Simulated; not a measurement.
# O6NiSr2Mo, PBE: a self-consistent calculation at fixed positions

Program: an electronic-structure code (development build), plane waves with its own PAW datasets. The cell matches entry 1541624 of the Crystallography Open Database, at 1.007 times its volume per atom.

## Input

Lengths are in Å, energies in eV and positions fractional. Keys for the starting density, mixing and convergence are left out.

```yaml
crystal:
  lattice:
    - [0.0, 3.947656, 3.947656]
    - [3.947656, 0.0, 3.947656]
    - [3.947656, 3.947656, 0.0]
  atoms:
    - { symbol: O, position: [0.75, 0.25, 0.25] }
    - { symbol: O, position: [0.25, 0.75, 0.25] }
    - { symbol: O, position: [0.25, 0.75, 0.75] }
    - { symbol: O, position: [0.75, 0.25, 0.75] }
    - { symbol: O, position: [0.25, 0.25, 0.75] }
    - { symbol: O, position: [0.75, 0.75, 0.25] }
    - { symbol: Ni, position: [0.5, 0.5, 0.5] }
    - { symbol: Sr, position: [0.25, 0.25, 0.25] }
    - { symbol: Sr, position: [0.75, 0.75, 0.75] }
    - { symbol: Mo, position: [0.0, 0.0, 0.0] }
kpoints:
  mp_grid: { grid: [4, 4, 4], shift: [0.0, 0.0, 0.0] }
magnetization:
  spin_polarized: false
scf:
  occupations: { method: fermi_dirac, width: 0.0136 }
  lower_state_search: "off"
hamiltonian:
  pseudopotentials: { kind: paw }
  xc: pbe
basis:
  ecutwfc: 420
```

## Result

- Free energy: -21295.1598 eV per cell, -2129.5160 eV per atom (its zero depends on the PAW datasets)
- Energy extrapolated to zero smearing: -21295.1557 eV per cell
- Valence electrons: 88
- k-points at the start of the run: 8
- Spin: not polarised

Electrons near each atom are the smooth valence density's integral over a sphere (radii in Å: O 0.95, Ni 1.38, Sr 1.40, Mo 1.40). The spheres may overlap, only waves up to 11 Å⁻¹ are summed, and the values aren't ionic charges.

| Atom | Electrons |
|---|---|
| O 1 | 5.69 |
| O 2 | 5.69 |
| O 3 | 5.69 |
| O 4 | 5.69 |
| O 5 | 5.69 |
| O 6 | 5.69 |
| Ni 7 | 18.22 |
| Sr 8 | 8.01 |
| Sr 9 | 8.01 |
| Mo 10 | 13.34 |

Long-wave Fourier components of the smooth valence density, as its integral over the cell times exp(-iG·r), in electrons:

| h k l | d, Å | Re | Im |
|---|---|---|---|
| 0 0 1 | 4.558 | -5.32 | 0.00 |
| 0 1 0 | 4.558 | -5.32 | 0.00 |
| 1 0 0 | 4.558 | -5.32 | 0.00 |
| 1 1 1 | 4.558 | -5.32 | 0.00 |
| 0 1 1 | 3.948 | 22.5 | 0.00 |
| 1 0 1 | 3.948 | 22.5 | 0.00 |
| 1 1 0 | 3.948 | 22.5 | 0.00 |
| 0 1 -1 | 2.791 | 19.8 | 0.00 |
| 1 0 -1 | 2.791 | 19.8 | 0.00 |
| 1 1 2 | 2.791 | 19.8 | 0.00 |
| 1 2 1 | 2.791 | 19.8 | 0.00 |
| 1 -1 0 | 2.791 | 19.8 | 0.00 |
| 2 1 1 | 2.791 | 19.8 | 0.00 |
| 0 1 2 | 2.381 | -6.21 | 0.00 |

This state isn't known to be the ground state.
